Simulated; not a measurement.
# ScAu3, a composed functional: a self-consistent calculation at fixed positions

Program: an electronic-structure code (development build), plane waves with its own PAW datasets. The cell is a known structure type with other elements put in, then strained and with its atoms displaced. It was generated, and needn't be a real material.

## Input

Lengths are in Å, energies in eV and positions fractional. Keys for the starting density, mixing and convergence are left out.

```yaml
crystal:
  lattice:
    - [4.03737, -0.002508, -0.002531]
    - [-0.002508, 4.031743, 0.005011]
    - [-0.002531, 0.005011, 4.034345]
  atoms:
    - { symbol: Sc, position: [0.00452, 0.011169, 0.008086] }
    - { symbol: Au, position: [0.996513, 0.494678, 0.490264] }
    - { symbol: Au, position: [0.502938, 0.998559, 0.515018] }
    - { symbol: Au, position: [0.507265, 0.504319, 0.001616] }
kpoints:
  mp_grid: { grid: [5, 5, 5], shift: [0.0, 0.5, 0.0] }
magnetization:
  spin_polarized: false
scf:
  occupations: { method: fermi_dirac }
  lower_state_search: "off"
hamiltonian:
  pseudopotentials: { kind: paw }
  xc: { exchange: r2scan, correlation: pbe }
basis:
  ecutwfc: 500
```

## Result

- Free energy: -41627.2523 eV per cell, -10406.8131 eV per atom (its zero depends on the PAW datasets)
- Energy extrapolated to zero smearing: -41627.2149 eV per cell
- Valence electrons: 68
- k-points at the start of the run: 63
- Spin: not polarised

Electrons near each atom are the smooth valence density's integral over a sphere (radii in Å: Sc 1.40, Au 1.40). The spheres may overlap, only waves up to 11 Å⁻¹ are summed, and the values aren't ionic charges.

| Atom | Electrons |
|---|---|
| Sc 1 | 9.65 |
| Au 2 | 18.08 |
| Au 3 | 18.08 |
| Au 4 | 18.08 |

Long-wave Fourier components of the smooth valence density, as its integral over the cell times exp(-iG·r), in electrons:

| h k l | d, Å | Re | Im |
|---|---|---|---|
| 1 0 0 | 4.037 | -6.65 | 1.02 |
| 0 0 1 | 4.034 | -6.57 | -0.07 |
| 0 1 0 | 4.032 | -6.66 | -0.52 |
| 1 0 -1 | 2.856 | -5.25 | 1.85 |
| 0 1 1 | 2.855 | -5.28 | 1.73 |
| 1 -1 0 | 2.855 | -5.24 | 0.49 |
| 1 0 1 | 2.852 | -5.26 | -2.05 |
| 1 1 0 | 2.851 | -5.27 | -1.93 |
| 0 1 -1 | 2.848 | -5.17 | -1.40 |
| 1 -1 -1 | 2.333 | 31.5 | 0.32 |
| 1 1 1 | 2.329 | 31.3 | -1.35 |
| 1 1 -1 | 2.327 | 31.4 | -0.09 |
| 1 -1 1 | 2.327 | 31.4 | -0.94 |
| 2 0 0 | 2.019 | 25.5 | -0.84 |

This state isn't known to be the ground state.
